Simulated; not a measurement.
# N4P2Li2, r2SCAN: a self-consistent calculation at fixed positions

Program: an electronic-structure code (development build), plane waves with its own PAW datasets. The cell is strained, with displaced atoms. It was generated, and needn't be a real material.

## Input

Lengths are in Å, energies in eV and positions fractional. Keys for the starting density, mixing and convergence are left out.

```yaml
crystal:
  lattice:
    - [0.013099, 4.608553, 0.016736]
    - [4.610031, 0.013099, 0.002619]
    - [2.309528, 2.297807, -3.58933]
  atoms:
    - { symbol: "N", position: [0.346409, 0.280926, 0.774975] }
    - { symbol: "N", position: [0.69383, 0.124095, 0.261481] }
    - { symbol: "N", position: [0.86433, 0.944686, 0.762079] }
    - { symbol: "N", position: [0.053212, 0.578606, 0.276013] }
    - { symbol: P, position: [0.994547, 0.977227, 0.985889] }
    - { symbol: P, position: [0.746598, 0.268035, 0.488361] }
    - { symbol: Li, position: [0.518739, 0.511746, 0.979644] }
    - { symbol: Li, position: [0.242139, 0.786072, 0.504154] }
kpoints:
  mp_grid: { grid: [5, 5, 5], shift: [0.0, 0.0, 0.0] }
magnetization:
  spin_polarized: false
scf:
  occupations: { method: tetrahedron }
  lower_state_search: "off"
hamiltonian:
  pseudopotentials: { kind: paw }
  xc: r2scan
basis:
  ecutwfc: 500
```

## Result

- Free energy: -3473.9912 eV per cell, -434.2489 eV per atom (its zero depends on the PAW datasets)
- Valence electrons: 36
- k-points at the start of the run: 63
- Spin: not polarised

Electrons near each atom are the smooth valence density's integral over a sphere (radii in Å: N 1.02, P 1.39, Li 1.40). The spheres may overlap, only waves up to 11 Å⁻¹ are summed, and the values aren't ionic charges.

| Atom | Electrons |
|---|---|
| N 1 | 5.26 |
| N 2 | 5.24 |
| N 3 | 5.43 |
| N 4 | 5.32 |
| P 5 | 7.16 |
| P 6 | 7.55 |
| Li 7 | 3.34 |
| Li 8 | 3.30 |

Long-wave Fourier components of the smooth valence density, as the integral over the cell of the density times exp(-iG·r), in electrons:

| h k l | d, Å | Re | Im |
|---|---|---|---|
| 1 0 0 | 3.894 | 3.14 | 2.82 |
| 0 1 0 | 3.884 | 2.82 | -3.41 |
| 0 1 1 | 3.880 | 1.87 | 3.83 |
| 1 0 1 | 3.868 | 2.48 | -2.28 |
| 0 0 1 | 3.599 | -0.02 | 0.35 |
| 1 1 1 | 3.268 | -0.06 | 0.52 |
| 1 -1 0 | 3.250 | -0.29 | 0.25 |
| 1 1 0 | 2.427 | 3.17 | 8.96 |
| 1 -1 -1 | 2.417 | 5.72 | -10.5 |
| 1 1 2 | 2.413 | 4.27 | -9.98 |
| 1 -1 1 | 2.407 | 6.71 | 11.1 |
| 0 2 1 | 2.305 | -3.62 | -1.64 |
| 2 0 1 | 2.304 | -4.22 | -0.22 |
| 1 0 -1 | 2.135 | -3.22 | 2.38 |

This state isn't known to be the ground state.
